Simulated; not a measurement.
# Sb2Te4Sn, PBE: a self-consistent calculation at fixed positions

Program: an electronic-structure code (development build), plane waves with its own PAW datasets. The cell is a crystal's, with a point defect. It was generated, and needn't be a real material.

## Input

Lengths are in Å, energies in eV and positions fractional. Keys for the starting density, mixing and convergence are left out.

```yaml
crystal:
  lattice:
    - [4.116577, -0.014662, -0.09818]
    - [-2.070986, 3.721391, 0.12727]
    - [-2.379157, 1.536493, 14.359659]
  atoms:
    - { symbol: Sb, position: [0.441388, 0.577571, 0.295803] }
    - { symbol: Te, position: [0.554814, 0.432619, 0.697476] }
    - { symbol: Te, position: [0.101491, 0.8393, 0.430503] }
    - { symbol: Te, position: [0.871042, 0.127998, 0.568106] }
    - { symbol: Sn, position: [0.965749, 0.979201, 0.999478] }
    - { symbol: Te, position: [0.284411, 0.72415, 0.853722] }
    - { symbol: Sb, position: [0.707865, 0.28392, 0.146138] }
kpoints:
  mp_grid: { grid: [5, 5, 2], shift: [0.0, 0.0, 0.0] }
magnetization:
  spin_polarized: false
scf:
  occupations: { method: fermi_dirac }
  lower_state_search: "off"
hamiltonian:
  pseudopotentials: { kind: paw }
  xc: pbe
basis:
  ecutwfc: 420
```

## Result

- Free energy: -46912.4906 eV per cell, -6701.7844 eV per atom (its zero depends on the PAW datasets)
- Energy extrapolated to zero smearing: -46912.4312 eV per cell
- Valence electrons: 108
- k-points at the start of the run: 26
- Spin: not polarised

Electrons near each atom are the smooth valence density's integral over a sphere (radii in Å: Sb 1.40, Te 1.40, Sn 1.40). The spheres may overlap, only waves up to 11 Å⁻¹ are summed, and the values aren't ionic charges.

| Atom | Electrons |
|---|---|
| Sb 1 | 12.94 |
| Te 2 | 13.96 |
| Te 3 | 14.06 |
| Te 4 | 14.00 |
| Sn 5 | 12.05 |
| Te 6 | 14.00 |
| Sb 7 | 12.96 |

Long-wave Fourier components of the smooth valence density, as its integral over the cell times exp(-iG·r), in electrons:

| h k l | d, Å | Re | Im |
|---|---|---|---|
| 0 0 1 | 14.264 | -5.51 | 1.44 |
| 0 0 2 | 7.132 | 1.14 | -0.32 |
| 0 0 3 | 4.755 | 0.84 | 1.02 |
| 0 1 0 | 3.685 | -0.20 | 3.71 |
| 0 1 1 | 3.683 | 0.07 | 0.83 |
| 1 -1 -1 | 3.612 | -3.94 | 0.28 |
| 1 0 0 | 3.571 | 0.62 | 2.57 |
| 0 0 4 | 3.566 | -5.35 | 0.93 |
| 1 0 -1 | 3.552 | -5.73 | 0.92 |
| 1 -1 0 | 3.522 | 3.24 | 0.26 |
| 1 -1 -2 | 3.482 | 2.47 | 2.82 |
| 0 1 -1 | 3.463 | 1.11 | 0.23 |
| 0 1 2 | 3.458 | -3.78 | 1.62 |
| 1 0 1 | 3.383 | 0.69 | -0.69 |

This state isn't known to be the ground state.
